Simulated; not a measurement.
# Bi4Pr2Au2, PBE: a self-consistent calculation at fixed positions

Program: an electronic-structure code (development build), plane waves with its own PAW datasets. The cell is strained, with displaced atoms. It was generated, and needn't be a real material.

## Input

Lengths are in Å, energies in eV and positions fractional. Keys for the starting density, mixing and convergence are left out.

```yaml
crystal:
  lattice:
    - [4.78148, -0.018988, -0.052771]
    - [-0.018988, 4.80739, 0.043814]
    - [-0.112638, 0.093519, 10.050892]
  atoms:
    - { symbol: Bi, position: [0.278661, 0.230654, 0.8381], spin: 0.0 }
    - { symbol: Bi, position: [0.748051, 0.744393, 0.174356], spin: 0.0 }
    - { symbol: Pr, position: [0.753478, 0.76348, 0.79212], spin: 2.0 }
    - { symbol: Pr, position: [0.326545, 0.270164, 0.244737], spin: -2.0 }
    - { symbol: Bi, position: [0.752306, 0.270891, 0.504092], spin: 0.0 }
    - { symbol: Bi, position: [0.271671, 0.784706, 0.522257], spin: 0.0 }
    - { symbol: Au, position: [0.746958, 0.252944, 0.016654], spin: 0.0 }
    - { symbol: Au, position: [0.239683, 0.795653, 0.985063], spin: 0.0 }
kpoints:
  mp_grid: { grid: [4, 4, 2], shift: [0.0, 0.0, 0.0] }
magnetization:
  spin_polarized: true
scf:
  occupations: { method: cold, width: 0.0488 }
hamiltonian:
  pseudopotentials: { kind: paw }
  xc: pbe
basis:
  ecutwfc: 420
```

## Result

- Free energy: -89757.6694 eV per cell, -11219.7087 eV per atom (its zero depends on the PAW datasets)
- Energy extrapolated to zero smearing: -89757.6697 eV per cell
- Valence electrons: 124
- k-points at the start of the run: 20
- Spin: collinear
- Total spin moment of the cell: about 0.0 μB

Electrons near each atom are the smooth valence density's integral over a sphere (radii in Å: Bi 1.40, Pr 1.40, Au 1.40). The spheres may overlap, only waves up to 11 Å⁻¹ are summed, and the values aren't ionic charges. The spin moments are the program's own, from other spheres that don't overlap.

| Atom | Electrons | Spin moment, μB |
|---|---|---|
| Bi 1 | 12.98 | 0.00 |
| Bi 2 | 12.91 | 0.01 |
| Pr 3 | 10.43 | 2.21 |
| Pr 4 | 10.42 | -2.24 |
| Bi 5 | 12.80 | 0.01 |
| Bi 6 | 12.79 | 0.00 |
| Au 7 | 17.89 | 0.00 |
| Au 8 | 17.96 | 0.00 |

Long-wave Fourier components of the smooth valence density, as its integral over the cell times exp(-iG·r), in electrons:

| h k l | d, Å | Re | Im |
|---|---|---|---|
| 0 0 1 | 10.048 | 25.4 | 1.18 |
| 0 0 2 | 5.024 | 24.7 | 0.88 |
| 0 1 0 | 4.807 | 5.69 | -0.67 |
| 1 0 0 | 4.780 | -6.83 | 1.37 |
| 0 1 1 | 4.367 | 1.94 | 4.81 |
| 1 0 -1 | 4.354 | -6.51 | -1.34 |
| 0 1 -1 | 4.306 | 5.37 | -3.00 |
| 1 0 1 | 4.280 | 8.12 | 3.54 |
| 0 1 2 | 3.505 | 12.7 | 0.57 |
| 1 0 -2 | 3.502 | -11.5 | -0.22 |
| 0 1 -2 | 3.442 | -4.25 | -3.18 |
| 1 0 2 | 3.425 | 17.9 | -1.25 |
| 1 -1 0 | 3.402 | -12.7 | -11.5 |
| 1 1 0 | 3.377 | 13.1 | -2.66 |

This state isn't known to be the ground state. An open f shell has many self-consistent states, and a run often ends in a higher one.
